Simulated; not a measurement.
# LaO6Ba2Ru, a composed functional: a self-consistent calculation at fixed positions

Program: an electronic-structure code (development build), plane waves with its own PAW datasets. The cell is strained, with displaced atoms. It was generated, and needn't be a real material.

## Input

Lengths are in Å, energies in eV and positions fractional. Keys for the starting density, mixing and convergence are left out.

```yaml
crystal:
  lattice:
    - [2.995223, 3.040781, 4.272999]
    - [2.994971, -3.031019, 4.283294]
    - [6.024207, 0.003403, 0.010665]
  atoms:
    - { symbol: La, position: [0.497013, 0.50884, 0.00378] }
    - { symbol: O, position: [0.203973, 0.74882, 0.306029] }
    - { symbol: O, position: [0.798782, 0.259334, 0.705544] }
    - { symbol: O, position: [0.797381, 0.238668, 0.247464] }
    - { symbol: O, position: [0.211489, 0.753811, 0.754638] }
    - { symbol: Ba, position: [0.750712, 0.747001, 0.264032] }
    - { symbol: Ba, position: [0.251663, 0.256657, 0.743017] }
    - { symbol: Ru, position: [0.989746, 0.995551, 0.505893] }
    - { symbol: O, position: [0.265363, 0.185656, 0.284235] }
    - { symbol: O, position: [0.738076, 0.817055, 0.733622] }
kpoints:
  mp_grid: { grid: [4, 4, 4], shift: [0.0, 0.0, 0.5] }
magnetization:
  spin_polarized: false
scf:
  occupations: { method: cold, width: 0.067 }
  lower_state_search: "off"
hamiltonian:
  pseudopotentials: { kind: paw }
  xc: { exchange: r2scan, correlation: pbe }
basis:
  ecutwfc: 500
```

## Result

- Free energy: -27503.3517 eV per cell, -2750.3352 eV per atom (its zero depends on the PAW datasets)
- Energy extrapolated to zero smearing: -27503.3503 eV per cell
- Valence electrons: 83
- k-points at the start of the run: 32
- Spin: not polarised

Electrons near each atom are the smooth valence density's integral over a sphere (radii in Å: La 1.40, O 0.95, Ba 1.40, Ru 1.40). The spheres may overlap, only waves up to 11 Å⁻¹ are summed, and the values aren't ionic charges.

| Atom | Electrons |
|---|---|
| La 1 | 8.42 |
| O 2 | 5.74 |
| O 3 | 5.70 |
| O 4 | 5.72 |
| O 5 | 5.70 |
| Ba 6 | 7.34 |
| Ba 7 | 7.34 |
| Ru 8 | 15.91 |
| O 9 | 5.69 |
| O 10 | 5.76 |

Long-wave Fourier components of the smooth valence density, as the integral over the cell of the density times exp(-iG·r), in electrons:

| h k l | d, Å | Re | Im |
|---|---|---|---|
| 0 1 0 | 4.952 | 9.73 | 0.68 |
| 1 0 0 | 4.947 | 10.7 | 0.53 |
| 0 0 1 | 4.929 | -11.3 | 0.53 |
| 1 1 1 | 4.919 | -8.94 | -0.90 |
| 1 0 1 | 4.278 | -17.8 | 0.20 |
| 0 1 1 | 4.275 | -17.9 | 0.08 |
| 1 1 0 | 4.273 | 17.6 | 0.87 |
| 1 -1 0 | 3.036 | 11.0 | 0.96 |
| 0 1 -1 | 3.026 | -12.2 | 0.02 |
| 1 0 -1 | 3.023 | -12.5 | -0.43 |
| 1 2 1 | 3.021 | -12.7 | -1.58 |
| 2 1 1 | 3.020 | -11.8 | -1.03 |
| 1 1 2 | 3.012 | 11.6 | -0.71 |
| 1 -1 1 | 2.586 | -7.69 | 0.30 |

This state isn't known to be the ground state.
